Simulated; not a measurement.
# Si6I2S8, PBE: a self-consistent calculation at fixed positions

Program: an electronic-structure code (development build), plane waves with its own PAW datasets. The cell is a known structure type with other elements put in, at an estimated volume. It was generated, and needn't be a real material.

## Input

Lengths are in Å, energies in eV and positions fractional. Keys for the starting density, mixing and convergence are left out.

```yaml
crystal:
  lattice:
    - [7.121159, 0.0, 0.0]
    - [0.0, 7.121159, 0.0]
    - [0.0, 0.0, 7.248566]
  atoms:
    - { symbol: Si, position: [0.0, 0.5, 0.4281] }
    - { symbol: Si, position: [0.5, 0.0, 0.5719] }
    - { symbol: Si, position: [0.5, 0.0, 0.0719] }
    - { symbol: Si, position: [0.0, 0.5, 0.9281] }
    - { symbol: Si, position: [0.0, 0.0, 0.0] }
    - { symbol: Si, position: [0.5, 0.5, 0.5] }
    - { symbol: I, position: [0.0, 0.0, 0.5] }
    - { symbol: I, position: [0.5, 0.5, 0.0] }
    - { symbol: S, position: [0.31409, 0.34547, 0.16605] }
    - { symbol: S, position: [0.34547, 0.68591, 0.83395] }
    - { symbol: S, position: [0.68591, 0.65453, 0.16605] }
    - { symbol: S, position: [0.65453, 0.31409, 0.83395] }
    - { symbol: S, position: [0.81409, 0.15453, 0.33395] }
    - { symbol: S, position: [0.84547, 0.81409, 0.66605] }
    - { symbol: S, position: [0.18591, 0.84547, 0.33395] }
    - { symbol: S, position: [0.15453, 0.18591, 0.66605] }
kpoints:
  mp_grid: { grid: [3, 3, 3], shift: [0.0, 0.0, 0.5] }
magnetization:
  spin_polarized: false
scf:
  occupations: { method: fermi_dirac }
  lower_state_search: "off"
hamiltonian:
  pseudopotentials: { kind: paw }
  xc: pbe
basis:
  ecutwfc: 420
```

## Result

- Free energy: -26029.2082 eV per cell, -1626.8255 eV per atom (its zero depends on the PAW datasets)
- Energy extrapolated to zero smearing: -26029.0181 eV per cell
- Valence electrons: 106
- k-points at the start of the run: 6
- Spin: not polarised

Electrons near each atom are the smooth valence density's integral over a sphere (radii in Å: Si 1.40, I 1.40, S 1.32). The spheres may overlap, only waves up to 11 Å⁻¹ are summed, and the values aren't ionic charges.

| Atom | Electrons |
|---|---|
| Si 1 | 2.62 |
| Si 2 | 2.62 |
| Si 3 | 2.62 |
| Si 4 | 2.62 |
| Si 5 | 2.60 |
| Si 6 | 2.60 |
| I 7 | 16.20 |
| I 8 | 16.20 |
| S 9 | 5.53 |
| S 10 | 5.53 |
| S 11 | 5.53 |
| S 12 | 5.53 |
| S 13 | 5.53 |
| S 14 | 5.53 |
| S 15 | 5.53 |
| S 16 | 5.53 |

Long-wave Fourier components of the smooth valence density, as its integral over the cell times exp(-iG·r), in electrons:

| h k l | d, Å | Re | Im |
|---|---|---|---|
| 0 1 1 | 5.080 | -30.8 | 0.00 |
| 0 1 -1 | 5.080 | -30.8 | 0.00 |
| 1 0 1 | 5.080 | -30.8 | 0.00 |
| 1 0 -1 | 5.080 | -30.8 | 0.00 |
| 1 1 0 | 5.035 | 30.1 | 0.00 |
| 1 -1 0 | 5.035 | 30.1 | 0.00 |
| 0 0 2 | 3.624 | 16.6 | 0.00 |
| 0 2 0 | 3.561 | 17.5 | 0.00 |
| 2 0 0 | 3.561 | 17.5 | 0.00 |
| 0 1 2 | 3.230 | 0.00 | -1.82 |
| 0 1 -2 | 3.230 | 0.00 | 1.82 |
| 1 0 2 | 3.230 | 0.00 | 1.82 |
| 1 0 -2 | 3.230 | 0.00 | -1.82 |
| 0 2 1 | 3.196 | 0.00 | -3.30 |

This state isn't known to be the ground state.
